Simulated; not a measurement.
# Ca2Ce2Si2, RPBE: a self-consistent calculation at fixed positions

Program: an electronic-structure code (development build), plane waves with its own PAW datasets. The cell is a known structure type with other elements put in, at an estimated volume. It was generated, and needn't be a real material.

## Input

Lengths are in Å, energies in eV and positions fractional. Keys for the starting density, mixing and convergence are left out.

```yaml
crystal:
  lattice:
    - [0.0, 4.36741, 0.0]
    - [4.36741, 0.0, 0.0]
    - [2.183705, 2.183705, -8.023019]
  atoms:
    - { symbol: Ca, position: [0.5, 0.0, 0.0] }
    - { symbol: Ca, position: [0.0, 0.5, 0.0] }
    - { symbol: Ce, position: [0.326, 0.326, 0.348] }
    - { symbol: Ce, position: [0.674, 0.674, 0.652] }
    - { symbol: Si, position: [0.124, 0.124, 0.752] }
    - { symbol: Si, position: [0.876, 0.876, 0.248] }
kpoints:
  mp_grid: { grid: [4, 4, 3], shift: [0.5, 0.5, 0.5] }
magnetization:
  spin_polarized: false
scf:
  occupations: { method: fermi_dirac }
  lower_state_search: "off"
hamiltonian:
  pseudopotentials: { kind: paw }
  xc: rpbe
basis:
  ecutwfc: 420
```

## Result

- Free energy: -18092.4667 eV per cell, -3015.4111 eV per atom (its zero depends on the PAW datasets)
- Energy extrapolated to zero smearing: -18092.1919 eV per cell
- Valence electrons: 52
- k-points at the start of the run: 16
- Spin: not polarised

Electrons near each atom are the smooth valence density's integral over a sphere (radii in Å: Ca 1.40, Ce 1.40, Si 1.40). The spheres may overlap, only waves up to 11 Å⁻¹ are summed, and the values aren't ionic charges.

| Atom | Electrons |
|---|---|
| Ca 1 | 8.67 |
| Ca 2 | 8.67 |
| Ce 3 | 9.28 |
| Ce 4 | 9.28 |
| Si 5 | 3.29 |
| Si 6 | 3.29 |

Long-wave Fourier components of the smooth valence density, as its integral over the cell times exp(-iG·r), in electrons:

| h k l | d, Å | Re | Im |
|---|---|---|---|
| 0 0 1 | 8.023 | 6.21 | 0.00 |
| 0 1 0 | 4.214 | -3.34 | 0.00 |
| 0 1 1 | 4.214 | -3.34 | 0.00 |
| 1 0 0 | 4.214 | -3.34 | 0.00 |
| 1 0 1 | 4.214 | -3.34 | 0.00 |
| 0 0 2 | 4.011 | 5.12 | 0.00 |
| 0 1 2 | 3.383 | 8.66 | 0.00 |
| 0 1 -1 | 3.383 | 8.66 | 0.00 |
| 1 0 2 | 3.383 | 8.66 | 0.00 |
| 1 0 -1 | 3.383 | 8.66 | 0.00 |
| 1 1 1 | 3.088 | 0.42 | 0.00 |
| 1 -1 0 | 3.088 | 0.42 | 0.00 |
| 1 1 0 | 2.882 | -15.6 | 0.00 |
| 1 1 2 | 2.882 | -15.6 | 0.00 |

This state isn't known to be the ground state.
